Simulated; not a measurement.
# S4Cl4Nb2, r2SCAN: a self-consistent calculation at fixed positions

Program: an electronic-structure code (development build), plane waves with its own PAW datasets. The cell matches entry 1540014 of the Crystallography Open Database, at 0.988 times its volume per atom.

## Input

Lengths are in Å, energies in eV and positions fractional. Keys for the starting density, mixing and convergence are left out.

```yaml
crystal:
  lattice:
    - [-0.753935, 0.0, 6.230202]
    - [-0.376968, -5.534152, 3.115101]
    - [5.899188, 0.0, 3.115101]
  atoms:
    - { symbol: S, position: [0.856, 0.0, 0.326] }
    - { symbol: S, position: [0.144, 0.0, 0.674] }
    - { symbol: Cl, position: [0.431, 0.584, 0.234] }
    - { symbol: Cl, position: [0.985, 0.584, 0.766] }
    - { symbol: Cl, position: [0.569, 0.416, 0.766] }
    - { symbol: Cl, position: [0.015, 0.416, 0.234] }
    - { symbol: Nb, position: [0.13, 0.74, 0.0] }
    - { symbol: Nb, position: [0.87, 0.26, 0.0] }
    - { symbol: S, position: [0.657, 0.0, 0.146] }
    - { symbol: S, position: [0.343, 0.0, 0.854] }
kpoints:
  mp_grid: { grid: [4, 3, 3], shift: [0.5, 0.0, 0.0] }
magnetization:
  spin_polarized: false
scf:
  occupations: { method: gaussian, width: 0.063 }
  lower_state_search: "off"
hamiltonian:
  pseudopotentials: { kind: paw }
  xc: r2scan
basis:
  ecutwfc: 500
```

## Result

- Free energy: -17096.9274 eV per cell, -1709.6927 eV per atom (its zero depends on the PAW datasets)
- Energy extrapolated to zero smearing: -17096.9274 eV per cell
- Valence electrons: 78
- k-points at the start of the run: 18
- Spin: not polarised

Electrons near each atom are the smooth valence density's integral over a sphere (radii in Å: S 1.32, Cl 1.28, Nb 1.40). The spheres may overlap, only waves up to 11 Å⁻¹ are summed, and the values aren't ionic charges.

| Atom | Electrons |
|---|---|
| S 1 | 5.54 |
| S 2 | 5.54 |
| Cl 3 | 6.26 |
| Cl 4 | 6.26 |
| Cl 5 | 6.26 |
| Cl 6 | 6.26 |
| Nb 7 | 11.37 |
| Nb 8 | 11.37 |
| S 9 | 5.55 |
| S 10 | 5.55 |

Long-wave Fourier components of the smooth valence density, as its integral over the cell times exp(-iG·r), in electrons:

| h k l | d, Å | Re | Im |
|---|---|---|---|
| 0 0 1 | 6.231 | 25.5 | 0.00 |
| 0 1 0 | 5.534 | -2.51 | 0.00 |
| 1 0 0 | 5.180 | 15.3 | 0.00 |
| 1 1 0 | 5.180 | 15.3 | 0.00 |
| 1 0 1 | 4.797 | 14.3 | 0.00 |
| 1 1 1 | 4.797 | 14.3 | 0.00 |
| 0 1 1 | 4.138 | -1.39 | 0.00 |
| 0 1 -1 | 4.138 | -1.39 | 0.00 |
| 1 0 -1 | 3.479 | 2.58 | 0.00 |
| 1 1 -1 | 3.479 | 2.58 | 0.00 |
| 1 1 2 | 3.144 | 8.20 | 0.00 |
| 1 0 2 | 3.144 | 8.20 | 0.00 |
| 1 2 0 | 3.122 | -11.8 | 0.00 |
| 1 -1 0 | 3.122 | -11.8 | 0.00 |

This state isn't known to be the ground state.
